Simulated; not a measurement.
# Li3SmBi2, r2SCAN: a self-consistent calculation at fixed positions

Program: an electronic-structure code (development build), plane waves with its own PAW datasets. The cell is strained, with displaced atoms. It was generated, and needn't be a real material.

## Input

Lengths are in Å, energies in eV and positions fractional. Keys for the starting density, mixing and convergence are left out.

```yaml
crystal:
  lattice:
    - [2.283519, 3.961732, 0.112186]
    - [-2.412777, 4.036359, 0.031515]
    - [0.128009, 0.131649, 7.425551]
  atoms:
    - { symbol: Li, position: [0.403926, 0.290486, 0.659647] }
    - { symbol: Li, position: [0.722848, 0.569181, 0.351495] }
    - { symbol: Li, position: [0.99398, 0.951008, 0.518712] }
    - { symbol: Sm, position: [0.10304, 0.940901, 0.017714] }
    - { symbol: Bi, position: [0.312365, 0.354798, 0.269697] }
    - { symbol: Bi, position: [0.733359, 0.668531, 0.73916] }
kpoints:
  mp_grid: { grid: [5, 5, 3], shift: [0.5, 0.5, 0.5] }
magnetization:
  spin_polarized: false
scf:
  occupations: { method: fermi_dirac, width: 0.013 }
  lower_state_search: standard
hamiltonian:
  pseudopotentials: { kind: paw }
  xc: r2scan
basis:
  ecutwfc: 500
```

## Result

- Free energy: -33694.6223 eV per cell, -5615.7704 eV per atom (its zero depends on the PAW datasets)
- Energy extrapolated to zero smearing: -33694.6195 eV per cell
- Valence electrons: 55
- k-points at the start of the run: 38
- Spin: not polarised

Electrons near each atom are the smooth valence density's integral over a sphere (radii in Å: Li 1.40, Sm 1.40, Bi 1.40). The spheres may overlap, only waves up to 11 Å⁻¹ are summed, and the values aren't ionic charges.

| Atom | Electrons |
|---|---|
| Li 1 | 2.80 |
| Li 2 | 2.93 |
| Li 3 | 2.60 |
| Sm 4 | 13.63 |
| Bi 5 | 13.10 |
| Bi 6 | 13.07 |

Long-wave Fourier components of the smooth valence density, as its integral over the cell times exp(-iG·r), in electrons:

| h k l | d, Å | Re | Im |
|---|---|---|---|
| 0 0 1 | 7.418 | 5.76 | -1.06 |
| 0 1 0 | 4.106 | -1.79 | 4.33 |
| 1 1 0 | 3.995 | -2.40 | 0.71 |
| 1 0 0 | 3.989 | 3.62 | -4.84 |
| 0 0 2 | 3.709 | -8.58 | -1.59 |
| 0 1 -1 | 3.611 | 23.0 | 2.56 |
| 1 0 1 | 3.586 | -8.59 | -5.47 |
| 0 1 1 | 3.574 | -3.18 | 5.29 |
| 1 1 1 | 3.573 | 19.5 | -7.96 |
| 1 1 -1 | 3.465 | -0.38 | 0.11 |
| 1 0 -1 | 3.445 | 22.9 | -6.82 |
| 1 0 2 | 2.784 | 11.0 | -6.78 |
| 1 1 2 | 2.769 | 19.5 | -5.73 |
| 0 1 -2 | 2.769 | 16.6 | 6.94 |

This state isn't known to be the ground state.
